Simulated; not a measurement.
# CdAu2, PBEsol: a self-consistent calculation at fixed positions

Program: an electronic-structure code (development build), plane waves with its own PAW datasets. The cell is a known structure type with other elements put in, then strained and with its atoms displaced. It was generated, and needn't be a real material.

## Input

Lengths are in Å, energies in eV and positions fractional. Keys for the starting density, mixing and convergence are left out.

```yaml
crystal:
  lattice:
    - [-0.066239, 2.972241, 3.023275]
    - [2.88422, -0.033524, 2.99056]
    - [2.764707, 2.820013, 0.085989]
  atoms:
    - { symbol: Cd, position: [0.564075, 0.561279, 0.422812] }
    - { symbol: Au, position: [0.993459, 0.026145, 0.941219] }
    - { symbol: Au, position: [0.229677, 0.186933, 0.308814] }
kpoints:
  mp_grid: { grid: [5, 5, 6], shift: [0.0, 0.5, 0.0] }
magnetization:
  spin_polarized: false
scf:
  occupations: { method: fermi_dirac }
  lower_state_search: "off"
hamiltonian:
  pseudopotentials: { kind: paw }
  xc: pbesol
basis:
  ecutwfc: 420
```

## Result

- Free energy: -34191.5681 eV per cell, -11397.1894 eV per atom (its zero depends on the PAW datasets)
- Energy extrapolated to zero smearing: -34191.5523 eV per cell
- Valence electrons: 58
- k-points at the start of the run: 76
- Spin: not polarised

Electrons near each atom are the smooth valence density's integral over a sphere (radii in Å: Cd 1.40, Au 1.40). The spheres may overlap, only waves up to 11 Å⁻¹ are summed, and the values aren't ionic charges.

| Atom | Electrons |
|---|---|
| Cd 1 | 19.54 |
| Au 2 | 18.84 |
| Au 3 | 19.24 |

Long-wave Fourier components of the smooth valence density, as its integral over the cell times exp(-iG·r), in electrons:

| h k l | d, Å | Re | Im |
|---|---|---|---|
| 1 0 0 | 3.456 | 1.27 | -6.66 |
| 0 1 0 | 3.408 | 4.33 | -8.56 |
| 1 1 1 | 3.350 | -3.31 | 20.0 |
| 0 0 1 | 3.222 | -5.36 | -13.6 |
| 1 1 0 | 2.962 | 10.8 | -16.7 |
| 1 0 1 | 2.906 | 12.5 | 8.36 |
| 0 1 1 | 2.853 | 12.7 | 3.26 |
| 2 1 1 | 2.119 | 22.3 | -2.05 |
| 1 -1 0 | 2.105 | 24.6 | -0.64 |
| 1 2 1 | 2.076 | 21.2 | -1.59 |
| 1 0 -1 | 2.034 | 19.2 | -6.18 |
| 0 1 -1 | 2.033 | 17.5 | -5.86 |
| 1 1 2 | 1.973 | 21.3 | 4.16 |
| 2 0 1 | 1.802 | -1.69 | 10.8 |

This state isn't known to be the ground state.
